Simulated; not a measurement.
# F6PdZn, PBE +U: a self-consistent calculation at fixed positions

Program: an electronic-structure code (development build), plane waves with its own PAW datasets. The cell is strained, with displaced atoms. It was generated, and needn't be a real material.

## Input

Lengths are in Å, energies in eV and positions fractional. Keys for the starting density, mixing and convergence are left out.

```yaml
crystal:
  lattice:
    - [2.520577, 4.352087, -0.01473]
    - [-2.50606, 4.343705, -0.005083]
    - [-0.013733, -2.909142, 4.638183]
  atoms:
    - { symbol: F, position: [0.256043, 0.609754, 0.786722] }
    - { symbol: F, position: [0.918827, 0.23394, 0.78134] }
    - { symbol: F, position: [0.622991, 0.891354, 0.764606] }
    - { symbol: F, position: [0.767655, 0.370018, 0.23969] }
    - { symbol: F, position: [0.093662, 0.754753, 0.233437] }
    - { symbol: F, position: [0.383469, 0.106024, 0.227205] }
    - { symbol: Pd, position: [0.99165, 0.000359, 0.007121] }
    - { symbol: Zn, position: [0.507256, 0.505263, 0.524728] }
kpoints:
  mp_grid: { grid: [4, 4, 4], shift: [0.5, 0.0, 0.5] }
magnetization:
  spin_polarized: true
scf:
  occupations: { method: fermi_dirac }
hamiltonian:
  pseudopotentials: { kind: paw }
  xc: pbe
  hubbard:
    projectors: all-electron-ortho-atomic
    sites: [{ species: Pd, l: d, u: 4.61, j: 0.65 }]
    double_counting: amf
basis:
  ecutwfc: 420
```

## Result

- Free energy: -15139.6401 eV per cell, -1892.4550 eV per atom (its zero depends on the PAW datasets)
- Energy extrapolated to zero smearing: -15139.6401 eV per cell
- Valence electrons: 72
- k-points at the start of the run: 32
- Spin: collinear, with every site's spin moment under 0.01 μB

Electrons near each atom are the smooth valence density's integral over a sphere (radii in Å: F 0.96, Pd 1.40, Zn 1.40). The spheres may overlap, only waves up to 11 Å⁻¹ are summed, and the values aren't ionic charges.

| Atom | Electrons |
|---|---|
| F 1 | 6.70 |
| F 2 | 6.73 |
| F 3 | 6.73 |
| F 4 | 6.73 |
| F 5 | 6.72 |
| F 6 | 6.68 |
| Pd 7 | 18.23 |
| Zn 8 | 11.23 |

Eigenvalues of the Hubbard occupation matrices (spin up; spin down):

- Pd 7 4d: 0.45 0.46 0.98 0.98 0.98; 0.45 0.46 0.98 0.98 0.98

Long-wave Fourier components of the smooth valence density, as its integral over the cell times exp(-iG·r), in electrons:

| h k l | d, Å | Re | Im |
|---|---|---|---|
| 0 0 1 | 4.631 | 9.82 | 0.67 |
| 1 1 -1 | 4.155 | 5.08 | 0.92 |
| 1 0 0 | 4.152 | 6.09 | 0.85 |
| 0 1 0 | 4.149 | 5.59 | -0.18 |
| 1 0 -1 | 3.701 | 24.8 | 1.86 |
| 0 1 -1 | 3.683 | 25.4 | 1.56 |
| 1 1 0 | 3.678 | 24.6 | -0.03 |
| 1 1 -2 | 2.720 | 15.8 | 1.26 |
| 0 1 1 | 2.715 | 14.8 | -2.11 |
| 1 0 1 | 2.709 | 16.3 | -2.81 |
| 2 1 -1 | 2.515 | 3.42 | 2.04 |
| 1 -1 0 | 2.513 | 4.51 | 1.78 |
| 1 2 -1 | 2.507 | 1.31 | 0.54 |
| 1 0 -2 | 2.349 | 0.78 | -1.83 |

This state isn't known to be the ground state.
